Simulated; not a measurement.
# KNiO3, BLYP with spin-orbit coupling: a self-consistent calculation at fixed positions

Program: an electronic-structure code (development build), plane waves with its own PAW datasets. The cell is a known structure type with other elements put in, at an estimated volume. It was generated, and needn't be a real material.

## Input

Lengths are in Å, energies in eV and positions fractional. Keys for the starting density, mixing and convergence are left out.

```yaml
crystal:
  lattice:
    - [3.723309, 0.0, 0.0]
    - [0.0, 3.723309, 0.0]
    - [0.0, 0.0, 3.723309]
  atoms:
    - { symbol: K, position: [0.5, 0.5, 0.5] }
    - { symbol: Ni, position: [0.0, 0.0, 0.0], spin: 2, spin_axis: [0.0, 0.0, 1.0] }
    - { symbol: O, position: [0.5, 0.0, 0.0] }
    - { symbol: O, position: [0.0, 0.5, 0.0] }
    - { symbol: O, position: [0.0, 0.0, 0.5] }
kpoints:
  mp_grid: { grid: [5, 5, 5], shift: [0.5, 0.5, 0.5] }
magnetization:
  noncollinear: true
  spin_orbit: true
scf:
  occupations: { method: fermi_dirac }
hamiltonian:
  pseudopotentials: { kind: paw_fr }
  xc: blyp
basis:
  ecutwfc: 420
```

## Result

- Free energy: -9095.4333 eV per cell, -1819.0867 eV per atom (its zero depends on the PAW datasets)
- Energy extrapolated to zero smearing: -9095.3500 eV per cell
- Valence electrons: 45
- k-points at the start of the run: 18
- Spin: spinor wavefunctions
- Total spin moment of the cell: about (0.0, 0.0, 2.6) μB

Electrons near each atom are the smooth valence density's integral over a sphere (radii in Å: K 1.40, Ni 1.38, O 0.95). The spheres may overlap, only waves up to 11 Å⁻¹ are summed, and the values aren't ionic charges. The spin moments are the program's own, under a smooth weight round each atom that overlaps its neighbours', so an atom can show some of a neighbour's spin and they needn't add up to the total.

| Atom | Electrons | Spin moment (x, y, z), μB |
|---|---|---|
| K 1 | 8.08 | 0.00, 0.00, 0.03 |
| Ni 2 | 19.07 | 0.00, 0.00, 1.06 |
| O 3 | 5.59 | 0.00, 0.00, 0.63 |
| O 4 | 5.59 | 0.00, 0.00, 0.63 |
| O 5 | 5.59 | 0.00, 0.00, 0.63 |

Long-wave Fourier components of the smooth valence density, as its integral over the cell times exp(-iG·r), in electrons:

| h k l | d, Å | Re | Im |
|---|---|---|---|
| 0 0 1 | 3.723 | 13.4 | 0.00 |
| 0 1 0 | 3.723 | 13.4 | 0.00 |
| 1 0 0 | 3.723 | 13.4 | 0.00 |
| 0 1 1 | 2.633 | 12.9 | 0.00 |
| 0 1 -1 | 2.633 | 12.9 | 0.00 |
| 1 0 1 | 2.633 | 12.9 | 0.00 |
| 1 0 -1 | 2.633 | 12.9 | 0.00 |
| 1 1 0 | 2.633 | 12.9 | 0.00 |
| 1 -1 0 | 2.633 | 12.9 | 0.00 |
| 1 1 1 | 2.150 | -2.22 | 0.00 |
| 1 1 -1 | 2.150 | -2.22 | 0.00 |
| 1 -1 1 | 2.150 | -2.22 | 0.00 |
| 1 -1 -1 | 2.150 | -2.22 | 0.00 |
| 0 0 2 | 1.862 | 20.4 | 0.00 |

This state isn't known to be the ground state.
